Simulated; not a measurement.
# Th2TeN2, PBE: a self-consistent calculation at fixed positions

Program: an electronic-structure code (development build), plane waves with its own PAW datasets. The cell matches entry 2106252 of the Crystallography Open Database, at 1.031 times its volume per atom.

## Input

Lengths are in Å, energies in eV and positions fractional. Keys for the starting density, mixing and convergence are left out.

```yaml
crystal:
  lattice:
    - [0.0, 4.135496, 0.0]
    - [4.135496, 0.0, 0.0]
    - [2.067748, 2.067748, -6.573114]
  atoms:
    - { symbol: Th, position: [0.344, 0.344, 0.312] }
    - { symbol: Th, position: [0.656, 0.656, 0.688] }
    - { symbol: Te, position: [0.0, 0.0, 0.0] }
    - { symbol: "N", position: [0.25, 0.75, 0.5] }
    - { symbol: "N", position: [0.75, 0.25, 0.5] }
kpoints:
  mp_grid: { grid: [5, 5, 3], shift: [0.5, 0.5, 0.0] }
magnetization:
  spin_polarized: false
scf:
  occupations: { method: fermi_dirac, width: 0.017 }
  lower_state_search: "off"
hamiltonian:
  pseudopotentials: { kind: paw }
  xc: pbe
basis:
  ecutwfc: 420
```

## Result

- Free energy: -34224.0508 eV per cell, -6844.8102 eV per atom (its zero depends on the PAW datasets)
- Energy extrapolated to zero smearing: -34224.0508 eV per cell
- Valence electrons: 50
- k-points at the start of the run: 24
- Spin: not polarised

Electrons near each atom are the smooth valence density's integral over a sphere (radii in Å: Th 1.40, Te 1.40, N 1.02). The spheres may overlap, only waves up to 11 Å⁻¹ are summed, and the values aren't ionic charges.

| Atom | Electrons |
|---|---|
| Th 1 | 8.61 |
| Th 2 | 8.61 |
| Te 3 | 14.19 |
| N 4 | 4.90 |
| N 5 | 4.90 |

Long-wave Fourier components of the smooth valence density, as its integral over the cell times exp(-iG·r), in electrons:

| h k l | d, Å | Re | Im |
|---|---|---|---|
| 0 0 1 | 6.573 | -2.44 | 0.00 |
| 0 1 0 | 3.945 | 4.98 | 0.00 |
| 0 1 1 | 3.945 | 4.98 | 0.00 |
| 1 0 0 | 3.945 | 4.98 | 0.00 |
| 1 0 1 | 3.945 | 4.98 | 0.00 |
| 0 0 2 | 3.287 | 11.3 | 0.00 |
| 0 1 2 | 3.008 | 17.1 | 0.00 |
| 0 1 -1 | 3.008 | 17.1 | 0.00 |
| 1 0 2 | 3.008 | 17.1 | 0.00 |
| 1 0 -1 | 3.008 | 17.1 | 0.00 |
| 1 1 1 | 2.924 | 9.56 | 0.00 |
| 1 -1 0 | 2.924 | 9.56 | 0.00 |
| 1 1 0 | 2.672 | 12.4 | 0.00 |
| 1 1 2 | 2.672 | 12.4 | 0.00 |

This state isn't known to be the ground state.
